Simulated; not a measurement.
# Cl2, PBE: a self-consistent calculation at fixed positions

Program: an electronic-structure code (development build), plane waves with its own PAW datasets. The system is an isolated atom, molecule or cluster in a periodic box.

## Input

Lengths are in Å, energies in eV and positions fractional. Keys for the starting density, mixing and convergence are left out.

```yaml
crystal:
  lattice:
    - [6.317559, 0.0, 0.0]
    - [0.0, 9.807838, 0.0]
    - [0.0, 0.0, 8.693021]
  atoms:
    - { symbol: Cl, position: [0.890405, 0.43686, 0.2796] }
    - { symbol: Cl, position: [0.976879, 0.638202, 0.214909] }
kpoints:
  mp_grid: { grid: [1, 1, 1], shift: [0.0, 0.0, 0.0] }
magnetization:
  spin_polarized: false
scf:
  occupations: { method: fermi_dirac }
  lower_state_search: "off"
hamiltonian:
  pseudopotentials: { kind: paw }
  xc: pbe
basis:
  ecutwfc: 420
```

## Result

- Free energy: -2158.7531 eV per cell, -1079.3765 eV per atom (its zero depends on the PAW datasets)
- Energy extrapolated to zero smearing: -2158.7530 eV per cell
- Valence electrons: 14
- k-points at the start of the run: 1
- Spin: not polarised

Electrons near each atom are the smooth valence density's integral over a sphere (radii in Å: Cl 1.28). The spheres may overlap, only waves up to 11 Å⁻¹ are summed, and the values aren't ionic charges.

| Atom | Electrons |
|---|---|
| Cl 1 | 6.07 |
| Cl 2 | 6.07 |

Long-wave Fourier components of the smooth valence density, as its integral over the cell times exp(-iG·r), in electrons:

| h k l | d, Å | Re | Im |
|---|---|---|---|
| 0 1 0 | 9.808 | -10.3 | 2.48 |
| 0 0 1 | 8.693 | 0.22 | -12.5 |
| 0 1 1 | 6.505 | 2.35 | 10.6 |
| 0 1 -1 | 6.505 | -2.03 | -7.84 |
| 1 0 0 | 6.318 | 10.4 | 4.60 |
| 1 1 0 | 5.311 | -6.80 | -1.25 |
| 1 -1 0 | 5.311 | -8.17 | -6.24 |
| 1 0 1 | 5.111 | 4.51 | -9.73 |
| 1 0 -1 | 5.111 | -3.74 | 8.86 |
| 0 2 0 | 4.904 | 2.92 | -1.49 |
| 1 1 1 | 4.532 | -1.53 | 7.60 |
| 1 1 -1 | 4.532 | 0.75 | -4.56 |
| 1 -1 1 | 4.532 | -5.30 | 6.69 |
| 1 -1 -1 | 4.532 | 5.87 | -7.96 |

This state isn't known to be the ground state.
